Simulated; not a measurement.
# Ca2Na2C3O9, a composed functional: a self-consistent calculation at fixed positions

Program: an electronic-structure code (development build), plane waves with its own PAW datasets. The cell is a slab in vacuum. It was generated, and needn't be a real material.

## Input

Lengths are in Å, energies in eV and positions fractional. Keys for the starting density, mixing and convergence are left out.

```yaml
crystal:
  lattice:
    - [4.853018, 0.0, 0.0]
    - [-0.246326, -6.74631, 0.0]
    - [0.0, 0.0, 22.30318512]
  atoms:
    - { symbol: Ca, position: [0.535754, 0.845717, 0.58001975] }
    - { symbol: Ca, position: [0.507903, 0.683463, 0.42211502] }
    - { symbol: Na, position: [0.043868, 0.500672, 0.61888852] }
    - { symbol: Na, position: [0.525247, 0.331678, 0.53095967] }
    - { symbol: C, position: [0.023235, 0.078509, 0.60826736] }
    - { symbol: C, position: [0.019601, 0.64868, 0.49265109] }
    - { symbol: O, position: [0.029297, 0.8764, 0.6015675] }
    - { symbol: O, position: [0.018104, 0.749206, 0.4399034] }
    - { symbol: O, position: [0.799309, 0.169812, 0.60224881] }
    - { symbol: O, position: [0.247127, 0.610081, 0.51946434] }
    - { symbol: O, position: [0.276886, 0.175652, 0.60319803] }
    - { symbol: O, position: [0.781204, 0.623353, 0.51820046] }
    - { symbol: C, position: [0.510715, 0.115354, 0.42725543] }
    - { symbol: O, position: [0.503874, 0.024172, 0.38111149] }
    - { symbol: O, position: [0.505091, 0.314479, 0.42032913] }
    - { symbol: O, position: [0.503368, 0.028166, 0.47772881] }
kpoints:
  mp_grid: { grid: [4, 3, 1], shift: [0.5, 0.0, 0.0] }
magnetization:
  spin_polarized: false
scf:
  occupations: { method: methfessel_paxton, width: 0.0112 }
  lower_state_search: "off"
hamiltonian:
  pseudopotentials: { kind: paw }
  xc: { exchange: { slater: 0.26, rpbe: 0.74 }, correlation: lda }
efield:
  axis: 3
  dipole_correction: true
  amplitude: -0.035
basis:
  ecutwfc: 420
```

## Result

- Free energy: -12542.7163 eV per cell, -783.9198 eV per atom (its zero depends on the PAW datasets)
- Energy extrapolated to zero smearing: -12542.7161 eV per cell
- Valence electrons: 104
- k-points at the start of the run: 6
- Spin: not polarised

Electrons near each atom are the smooth valence density's integral over a sphere (radii in Å: Ca 1.40, Na 1.40, C 1.06, O 0.95). The spheres may overlap, only waves up to 11 Å⁻¹ are summed, and the values aren't ionic charges.

| Atom | Electrons |
|---|---|
| Ca 1 | 8.39 |
| Ca 2 | 8.36 |
| Na 3 | 8.22 |
| Na 4 | 8.46 |
| C 5 | 5.40 |
| C 6 | 5.67 |
| O 7 | 5.85 |
| O 8 | 5.83 |
| O 9 | 5.96 |
| O 10 | 5.99 |
| O 11 | 5.83 |
| O 12 | 5.99 |
| C 13 | 6.17 |
| O 14 | 6.06 |
| O 15 | 5.85 |
| O 16 | 6.00 |

Long-wave Fourier components of the smooth valence density, as its integral over the cell times exp(-iG·r), in electrons:

| h k l | d, Å | Re | Im |
|---|---|---|---|
| 0 0 1 | 22.303 | -90.5 | 10.5 |
| 0 0 2 | 11.152 | 56.0 | -15.5 |
| 0 0 3 | 7.434 | -15.2 | 12.7 |
| 0 1 0 | 6.746 | 2.98 | 6.20 |
| 0 1 1 | 6.457 | 2.56 | -7.34 |
| 0 1 -1 | 6.457 | -4.21 | -6.39 |
| 0 1 2 | 5.772 | -10.1 | 8.38 |
| 0 1 -2 | 5.772 | 0.97 | 8.19 |
| 0 0 4 | 5.576 | -16.1 | -4.00 |
| 0 1 3 | 4.996 | 16.4 | -8.08 |
| 0 1 -3 | 4.996 | 4.80 | -10.0 |
| 1 0 0 | 4.850 | -15.9 | -0.96 |
| 1 0 1 | 4.739 | 17.3 | 15.7 |
| 1 0 -1 | 4.739 | 13.9 | -15.0 |

This state isn't known to be the ground state.
